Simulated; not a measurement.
# Al2B2O6, RPBE: a self-consistent calculation at fixed positions

Program: an electronic-structure code (development build), plane waves with its own PAW datasets. The cell matches entry 9011184 of the Crystallography Open Database, at 1.021 times its volume per atom.

## Input

Lengths are in Å, energies in eV and positions fractional. Keys for the starting density, mixing and convergence are left out.

```yaml
crystal:
  lattice:
    - [4.494993, 0.0, 0.0]
    - [-2.247496, 3.892784, 0.0]
    - [-2.247496, 1.297595, 4.613687]
  atoms:
    - { symbol: Al, position: [0.0, 0.0, 0.0] }
    - { symbol: Al, position: [0.5, 0.5, 0.5] }
    - { symbol: B, position: [0.25, 0.75, 0.75] }
    - { symbol: B, position: [0.75, 0.25, 0.25] }
    - { symbol: O, position: [0.94098, 0.75, 0.75] }
    - { symbol: O, position: [0.25, 0.44098, 0.75] }
    - { symbol: O, position: [0.55902, 0.05902, 0.75] }
    - { symbol: O, position: [0.05902, 0.25, 0.25] }
    - { symbol: O, position: [0.75, 0.55902, 0.25] }
    - { symbol: O, position: [0.44098, 0.94098, 0.25] }
kpoints:
  mp_grid: { grid: [5, 5, 4], shift: [0.0, 0.0, 0.0] }
magnetization:
  spin_polarized: false
scf:
  occupations: { method: tetrahedron }
  lower_state_search: "off"
hamiltonian:
  pseudopotentials: { kind: paw }
  xc: rpbe
basis:
  ecutwfc: 420
```

## Result

- Free energy: -4821.4642 eV per cell, -482.1464 eV per atom (its zero depends on the PAW datasets)
- Valence electrons: 48
- k-points at the start of the run: 33
- Spin: not polarised

Electrons near each atom are the smooth valence density's integral over a sphere (radii in Å: Al 1.40, B 1.15, O 0.95). The spheres may overlap, only waves up to 11 Å⁻¹ are summed, and the values aren't ionic charges.

| Atom | Electrons |
|---|---|
| Al 1 | 3.42 |
| Al 2 | 3.42 |
| B 3 | 5.18 |
| B 4 | 5.18 |
| O 5 | 5.98 |
| O 6 | 5.98 |
| O 7 | 5.98 |
| O 8 | 5.98 |
| O 9 | 5.98 |
| O 10 | 5.98 |

Long-wave Fourier components of the smooth valence density, as its integral over the cell times exp(-iG·r), in electrons:

| h k l | d, Å | Re | Im |
|---|---|---|---|
| 1 -1 0 | 3.393 | -4.10 | 0.00 |
| 1 0 -1 | 3.393 | -4.10 | 0.00 |
| 0 1 1 | 3.393 | -4.10 | 0.00 |
| 1 0 1 | 2.586 | 4.35 | 0.00 |
| 1 -1 -2 | 2.586 | 4.35 | 0.00 |
| 0 1 -1 | 2.586 | 4.35 | 0.00 |
| 0 0 2 | 2.307 | -23.5 | 0.00 |
| 2 -1 -1 | 2.248 | -9.15 | 0.00 |
| 1 1 0 | 2.248 | -9.15 | 0.00 |
| 1 -2 -1 | 2.248 | -9.15 | 0.00 |
| 2 -1 0 | 2.021 | 15.9 | 0.00 |
| 1 1 -1 | 2.021 | 15.9 | 0.00 |
| 1 -2 0 | 2.021 | -15.9 | 0.00 |
| 1 -2 -2 | 2.021 | 15.9 | 0.00 |

This state isn't known to be the ground state.
